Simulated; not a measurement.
# Ge4Ba2Al4, PBE: a self-consistent calculation at fixed positions

Program: an electronic-structure code (development build), plane waves with its own PAW datasets. The cell is a slab in vacuum. It was generated, and needn't be a real material.

## Input

Lengths are in Å, energies in eV and positions fractional. Keys for the starting density, mixing and convergence are left out.

```yaml
crystal:
  lattice:
    - [4.122233, 0.0, 0.0]
    - [2.199104, 7.031811, 0.0]
    - [0.0, 0.0, 15.175558]
  atoms:
    - { symbol: Ge, position: [0.349342, 0.285557, 0.014646] }
    - { symbol: Ge, position: [0.31099, 0.459449, 0.279664] }
    - { symbol: Ge, position: [0.633224, 0.781586, 0.088736] }
    - { symbol: Ge, position: [0.548459, 0.960986, 0.351171] }
    - { symbol: Ba, position: [0.951604, 0.121618, 0.181935] }
    - { symbol: Ba, position: [0.901699, 0.301293, 0.444581] }
    - { symbol: Al, position: [0.225568, 0.581498, 0.113772] }
    - { symbol: Al, position: [0.180686, 0.750129, 0.37714] }
    - { symbol: Al, position: [0.694774, 0.671178, 0.245316] }
    - { symbol: Al, position: [0.648052, 0.845576, 0.512987] }
kpoints:
  mp_grid: { grid: [5, 3, 1], shift: [0.0, 0.0, 0.0] }
magnetization:
  spin_polarized: false
scf:
  occupations: { method: fermi_dirac }
  lower_state_search: "off"
hamiltonian:
  pseudopotentials: { kind: paw }
  xc: pbe
basis:
  ecutwfc: 420
```

## Result

- Free energy: -31228.3467 eV per cell, -3122.8347 eV per atom (its zero depends on the PAW datasets)
- Energy extrapolated to zero smearing: -31228.2433 eV per cell
- Valence electrons: 88
- k-points at the start of the run: 8
- Spin: not polarised

Electrons near each atom are the smooth valence density's integral over a sphere (radii in Å: Ge 1.40, Ba 1.40, Al 1.40). The spheres may overlap, only waves up to 11 Å⁻¹ are summed, and the values aren't ionic charges.

| Atom | Electrons |
|---|---|
| Ge 1 | 12.54 |
| Ge 2 | 13.09 |
| Ge 3 | 12.94 |
| Ge 4 | 13.09 |
| Ba 5 | 7.35 |
| Ba 6 | 7.33 |
| Al 7 | 2.16 |
| Al 8 | 2.12 |
| Al 9 | 2.22 |
| Al 10 | 1.78 |

Long-wave Fourier components of the smooth valence density, as its integral over the cell times exp(-iG·r), in electrons:

| h k l | d, Å | Re | Im |
|---|---|---|---|
| 0 0 1 | 15.176 | 7.14 | -51.3 |
| 0 0 2 | 7.588 | 3.68 | 1.87 |
| 0 1 0 | 7.032 | 1.29 | -5.60 |
| 0 1 1 | 6.380 | -2.49 | -1.64 |
| 0 1 -1 | 6.380 | -5.26 | -0.26 |
| 0 1 2 | 5.158 | 9.75 | -4.17 |
| 0 1 -2 | 5.158 | -4.13 | -7.70 |
| 0 0 3 | 5.059 | 17.2 | -13.4 |
| 0 1 3 | 4.106 | 7.05 | -16.4 |
| 0 1 -3 | 4.106 | -8.95 | 6.15 |
| 1 1 0 | 3.976 | -21.0 | 7.90 |
| 1 0 0 | 3.934 | -20.2 | -3.47 |
| 1 1 1 | 3.846 | -2.17 | 13.2 |
| 1 1 -1 | 3.846 | -13.5 | -3.54 |

This state isn't known to be the ground state.
